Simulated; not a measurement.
# Cs2La2Zn2F6, r2SCAN with spin-orbit coupling: a self-consistent calculation at fixed positions

Program: an electronic-structure code (development build), plane waves with its own PAW datasets. The cell is a known structure type with other elements put in, then strained and with its atoms displaced. It was generated, and needn't be a real material.

## Input

Lengths are in Å, energies in eV and positions fractional. Keys for the starting density, mixing and convergence are left out.

```yaml
crystal:
  lattice:
    - [3.921424, -0.025215, 0.080297]
    - [2.006902, -7.203407, 0.069642]
    - [-0.21392, 0.042892, -10.702517]
  atoms:
    - { symbol: Cs, position: [0.73791, 0.510756, 0.748168] }
    - { symbol: Cs, position: [0.250423, 0.483002, 0.250084] }
    - { symbol: La, position: [0.991852, 0.995462, 0.993953] }
    - { symbol: La, position: [0.01128, 0.985855, 0.500556] }
    - { symbol: Zn, position: [0.449345, 0.069026, 0.745531] }
    - { symbol: Zn, position: [0.541186, 0.916744, 0.243407] }
    - { symbol: F, position: [0.367342, 0.25734, 0.924718] }
    - { symbol: F, position: [0.629238, 0.753484, 0.424717] }
    - { symbol: F, position: [0.601818, 0.764198, 0.067775] }
    - { symbol: F, position: [0.376045, 0.240752, 0.559522] }
    - { symbol: F, position: [0.069334, 0.882871, 0.748212] }
    - { symbol: F, position: [0.942247, 0.119293, 0.256581] }
kpoints:
  mp_grid: { grid: [5, 3, 2], shift: [0.5, 0.5, 0.5] }
magnetization:
  noncollinear: true
  spin_orbit: true
scf:
  occupations: { method: fermi_dirac, width: 0.0779 }
hamiltonian:
  pseudopotentials: { kind: paw_fr }
  xc: r2scan
basis:
  ecutwfc: 500
```

## Result

- Free energy: -35361.7958 eV per cell, -2946.8163 eV per atom (its zero depends on the PAW datasets)
- Energy extrapolated to zero smearing: -35361.7169 eV per cell
- Valence electrons: 106
- k-points at the start of the run: 15
- Spin: spinor wavefunctions, with every site's spin moment under 0.01 μB

Electrons near each atom are the smooth valence density's integral over a sphere (radii in Å: Cs 1.40, La 1.40, Zn 1.40, F 0.96). The spheres may overlap, only waves up to 11 Å⁻¹ are summed, and the values aren't ionic charges.

| Atom | Electrons |
|---|---|
| Cs 1 | 6.68 |
| Cs 2 | 6.68 |
| La 3 | 8.08 |
| La 4 | 8.06 |
| Zn 5 | 11.09 |
| Zn 6 | 11.11 |
| F 7 | 6.67 |
| F 8 | 6.69 |
| F 9 | 6.70 |
| F 10 | 6.68 |
| F 11 | 6.69 |
| F 12 | 6.67 |

Long-wave Fourier components of the smooth valence density, as its integral over the cell times exp(-iG·r), in electrons:

| h k l | d, Å | Re | Im |
|---|---|---|---|
| 0 0 1 | 10.696 | -0.45 | 0.10 |
| 0 1 0 | 7.190 | 34.2 | 1.49 |
| 0 1 -1 | 5.989 | -11.3 | -0.15 |
| 0 1 1 | 5.946 | 10.8 | 0.91 |
| 0 0 2 | 5.348 | -14.5 | 0.58 |
| 0 1 -2 | 4.307 | -4.81 | 0.93 |
| 0 1 2 | 4.275 | -2.78 | -1.53 |
| 1 1 0 | 3.793 | -14.3 | -1.59 |
| 1 0 0 | 3.769 | -14.2 | -1.79 |
| 1 1 -1 | 3.622 | 6.64 | -0.77 |
| 1 0 -1 | 3.596 | -9.52 | -0.26 |
| 0 2 0 | 3.595 | 6.29 | 3.72 |
| 0 0 3 | 3.565 | -0.15 | 0.36 |
| 1 1 1 | 3.530 | -6.28 | 0.47 |

A later search on this cell and these settings reached a state 12 meV per atom lower, so the state above isn't the ground state.
